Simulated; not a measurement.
# Se6W2, a composed functional: a self-consistent calculation at fixed positions

Program: an electronic-structure code (development build), plane waves with its own PAW datasets. The cell is a known structure type with other elements put in, at an estimated volume. It was generated, and needn't be a real material.

## Input

Lengths are in Å, energies in eV and positions fractional. Keys for the starting density, mixing and convergence are left out.

```yaml
crystal:
  lattice:
    - [2.95284, 5.109801, 0.0]
    - [2.95284, -5.109801, 0.0]
    - [1.922621, 0.0, -5.830536]
  atoms:
    - { symbol: Se, position: [0.42689, 0.06951, 0.2248] }
    - { symbol: Se, position: [0.93049, 0.57311, 0.7752] }
    - { symbol: Se, position: [0.57311, 0.93049, 0.7752] }
    - { symbol: Se, position: [0.06951, 0.42689, 0.2248] }
    - { symbol: Se, position: [0.2147, 0.2147, 0.7737] }
    - { symbol: Se, position: [0.7853, 0.7853, 0.2263] }
    - { symbol: W, position: [0.1662, 0.8338, 0.0] }
    - { symbol: W, position: [0.8338, 0.1662, 0.0] }
kpoints:
  mp_grid: { grid: [4, 4, 3], shift: [0.5, 0.5, 0.5] }
magnetization:
  spin_polarized: false
scf:
  occupations: { method: fermi_dirac }
  lower_state_search: "off"
hamiltonian:
  pseudopotentials: { kind: paw }
  xc: { exchange: rpbe, correlation: lyp }
basis:
  ecutwfc: 420
```

## Result

- Free energy: -53614.5789 eV per cell, -6701.8224 eV per atom (its zero depends on the PAW datasets)
- Energy extrapolated to zero smearing: -53614.5303 eV per cell
- Valence electrons: 124
- k-points at the start of the run: 16
- Spin: not polarised

Electrons near each atom are the smooth valence density's integral over a sphere (radii in Å: Se 1.40, W 1.40). The spheres may overlap, only waves up to 11 Å⁻¹ are summed, and the values aren't ionic charges.

| Atom | Electrons |
|---|---|
| Se 1 | 15.44 |
| Se 2 | 15.44 |
| Se 3 | 15.44 |
| Se 4 | 15.44 |
| Se 5 | 15.44 |
| Se 6 | 15.44 |
| W 7 | 13.28 |
| W 8 | 13.28 |

Long-wave Fourier components of the smooth valence density, as its integral over the cell times exp(-iG·r), in electrons:

| h k l | d, Å | Re | Im |
|---|---|---|---|
| 0 0 1 | 5.830 | 36.2 | 0.00 |
| 1 -1 0 | 5.110 | -17.6 | 0.00 |
| 0 1 0 | 4.917 | 17.0 | 0.00 |
| 1 0 0 | 4.917 | 17.0 | 0.00 |
| 0 1 1 | 4.401 | 13.9 | 0.00 |
| 1 0 1 | 4.401 | 13.9 | 0.00 |
| 1 -1 1 | 3.843 | -10.4 | 0.00 |
| 1 -1 -1 | 3.843 | -10.4 | 0.00 |
| 0 1 -1 | 3.335 | 6.53 | 0.00 |
| 1 0 -1 | 3.335 | 6.53 | 0.00 |
| 0 0 2 | 2.915 | -46.8 | 0.00 |
| 1 -2 0 | 2.912 | -9.99 | 0.00 |
| 2 -1 0 | 2.912 | -9.99 | 0.00 |
| 1 1 1 | 2.908 | 12.7 | 0.00 |

This state isn't known to be the ground state.
